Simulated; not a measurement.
# Sr8Cl16, r2SCAN: a self-consistent calculation at fixed positions

Program: an electronic-structure code (development build), plane waves with its own PAW datasets. The cell is disordered. It was generated, and needn't be a real material.

## Input

Lengths are in Å, energies in eV and positions fractional. Keys for the starting density, mixing and convergence are left out.

```yaml
crystal:
  lattice:
    - [9.71896, 1.649987, -0.509343]
    - [0.70288, 7.984398, 0.338514]
    - [0.90256, 0.026911, 9.180293]
  atoms:
    - { symbol: Sr, position: [0.728221, 0.616149, 0.927233] }
    - { symbol: Sr, position: [0.341974, 0.766753, 0.831329] }
    - { symbol: Sr, position: [0.436875, 0.699113, 0.23031] }
    - { symbol: Sr, position: [0.811063, 0.333854, 0.513977] }
    - { symbol: Sr, position: [0.433863, 0.242232, 0.372545] }
    - { symbol: Sr, position: [0.804796, 0.759811, 0.298814] }
    - { symbol: Sr, position: [0.12908, 0.518002, 0.079416] }
    - { symbol: Sr, position: [0.955, 0.899223, 0.746892] }
    - { symbol: Cl, position: [0.08697, 0.930019, 0.054179] }
    - { symbol: Cl, position: [0.477458, 0.865087, 0.527502] }
    - { symbol: Cl, position: [0.680104, 0.005924, 0.561777] }
    - { symbol: Cl, position: [0.573404, 0.047568, 0.085135] }
    - { symbol: Cl, position: [0.138549, 0.46234, 0.734548] }
    - { symbol: Cl, position: [0.704793, 0.284437, 0.131081] }
    - { symbol: Cl, position: [0.097158, 0.44422, 0.425882] }
    - { symbol: Cl, position: [0.96095, 0.284356, 0.822257] }
    - { symbol: Cl, position: [0.224149, 0.067822, 0.57507] }
    - { symbol: Cl, position: [0.488577, 0.539409, 0.564278] }
    - { symbol: Cl, position: [0.541806, 0.030475, 0.80886] }
    - { symbol: Cl, position: [0.061917, 0.933562, 0.336258] }
    - { symbol: Cl, position: [0.206812, 0.719065, 0.527075] }
    - { symbol: Cl, position: [0.460795, 0.371696, 0.945957] }
    - { symbol: Cl, position: [0.222925, 0.172369, 0.883582] }
    - { symbol: Cl, position: [0.235632, 0.112382, 0.162876] }
kpoints:
  mp_grid: { grid: [2, 3, 2], shift: [0.5, 0.0, 0.5] }
magnetization:
  spin_polarized: false
scf:
  occupations: { method: fermi_dirac }
  lower_state_search: "off"
hamiltonian:
  pseudopotentials: { kind: paw }
  xc: r2scan
total_charge: 1
basis:
  ecutwfc: 500
```

## Result

- Free energy: -45812.4513 eV per cell, -1908.8521 eV per atom (its zero depends on the PAW datasets)
- Energy extrapolated to zero smearing: -45812.2628 eV per cell
- Valence electrons: 191
- k-points at the start of the run: 6
- Spin: not polarised

Electrons near each atom are the smooth valence density's integral over a sphere (radii in Å: Sr 1.40, Cl 1.28). The spheres may overlap, only waves up to 11 Å⁻¹ are summed, and the values aren't ionic charges.

| Atom | Electrons |
|---|---|
| Sr 1 | 7.91 |
| Sr 2 | 7.91 |
| Sr 3 | 7.88 |
| Sr 4 | 7.86 |
| Sr 5 | 7.87 |
| Sr 6 | 7.89 |
| Sr 7 | 7.90 |
| Sr 8 | 7.87 |
| Cl 9 | 6.18 |
| Cl 10 | 6.27 |
| Cl 11 | 6.23 |
| Cl 12 | 6.16 |
| Cl 13 | 6.14 |
| Cl 14 | 6.14 |
| Cl 15 | 6.17 |
| Cl 16 | 6.21 |
| Cl 17 | 6.17 |
| Cl 18 | 6.22 |
| Cl 19 | 6.17 |
| Cl 20 | 6.16 |
| Cl 21 | 6.17 |
| Cl 22 | 6.12 |
| Cl 23 | 6.14 |
| Cl 24 | 6.18 |

Long-wave Fourier components of the smooth valence density, as its integral over the cell times exp(-iG·r), in electrons:

| h k l | d, Å | Re | Im |
|---|---|---|---|
| 1 0 0 | 9.551 | -5.50 | -18.4 |
| 0 0 1 | 9.206 | -1.49 | 4.45 |
| 0 1 0 | 7.759 | 8.91 | 1.61 |
| 1 1 0 | 6.924 | -2.59 | -2.21 |
| 1 0 1 | 6.741 | 3.68 | 3.15 |
| 1 0 -1 | 6.521 | -2.34 | -5.19 |
| 0 1 1 | 6.065 | -0.72 | -3.86 |
| 0 1 -1 | 5.810 | -3.96 | -6.41 |
| 1 1 1 | 5.708 | 2.21 | -0.03 |
| 1 -1 0 | 5.401 | -5.38 | -0.64 |
| 1 1 -1 | 5.373 | -10.6 | -0.73 |
| 2 0 0 | 4.776 | 2.70 | -13.1 |
| 1 -1 -1 | 4.682 | 19.2 | -2.35 |
| 1 -1 1 | 4.635 | -4.51 | -14.2 |

This state isn't known to be the ground state.
